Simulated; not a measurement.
# Nb2P2, r2SCAN: a self-consistent calculation at fixed positions

Program: an electronic-structure code (development build), plane waves with its own PAW datasets. The cell is a known structure type with other elements put in, at an estimated volume. It was generated, and needn't be a real material.

## Input

Lengths are in Å, energies in eV and positions fractional. Keys for the starting density, mixing and convergence are left out.

```yaml
crystal:
  lattice:
    - [5.32145667, 2.66072834, 2.66072834]
    - [2.66072834, 5.32145667, 2.66072834]
    - [2.66072834, 2.66072834, 5.32145667]
  atoms:
    - { symbol: Nb, position: [0.0, 0.0, 0.0], spin: 2.0 }
    - { symbol: Nb, position: [0.5, 0.5, 0.5], spin: 2.0 }
    - { symbol: P, position: [0.25, 0.25, 0.25] }
    - { symbol: P, position: [0.75, 0.75, 0.75] }
kpoints:
  mp_grid: { grid: [6, 6, 6], shift: [0.0, 0.0, 0.0] }
magnetization:
  spin_polarized: true
scf:
  occupations: { method: fermi_dirac, width: 0.0397 }
hamiltonian:
  pseudopotentials: { kind: paw }
  xc: r2scan
basis:
  ecutwfc: 500
```

## Result

- Free energy: -10647.6811 eV per cell, -2661.9203 eV per atom (its zero depends on the PAW datasets)
- Energy extrapolated to zero smearing: -10647.6703 eV per cell
- Valence electrons: 36
- k-points at the start of the run: 32
- Spin: collinear
- Total spin moment of the cell: about 0.9 μB

Electrons near each atom are the smooth valence density's integral over a sphere (radii in Å: Nb 1.40, P 1.39). The spheres may overlap, only waves up to 11 Å⁻¹ are summed, and the values aren't ionic charges. The spin moments are the program's own, from other spheres that don't overlap.

| Atom | Electrons | Spin moment, μB |
|---|---|---|
| Nb 1 | 11.14 | 0.33 |
| Nb 2 | 11.14 | 0.33 |
| P 3 | 4.75 | -0.01 |
| P 4 | 4.75 | -0.01 |

Long-wave Fourier components of the smooth valence density, as its integral over the cell times exp(-iG·r), in electrons:

| h k l | d, Å | Re | Im |
|---|---|---|---|
| 2 2 2 | 3.072 | 9.99 | 0.00 |
| 0 1 1 | 3.072 | 9.99 | 0.00 |
| 1 0 1 | 3.072 | 9.99 | 0.00 |
| 1 1 0 | 3.072 | 9.99 | 0.00 |
| 1 1 2 | 2.661 | 14.2 | 0.00 |
| 1 2 1 | 2.661 | 14.2 | 0.00 |
| 2 1 1 | 2.661 | 14.2 | 0.00 |
| 2 3 3 | 1.881 | 6.82 | 0.00 |
| 3 2 3 | 1.881 | 6.82 | 0.00 |
| 3 3 2 | 1.881 | 6.82 | 0.00 |
| 0 1 -1 | 1.881 | 6.82 | 0.00 |
| 1 0 -1 | 1.881 | 6.82 | 0.00 |
| 1 -1 0 | 1.881 | 6.82 | 0.00 |
| 3 4 3 | 1.605 | 4.82 | 0.00 |

This state isn't known to be the ground state.
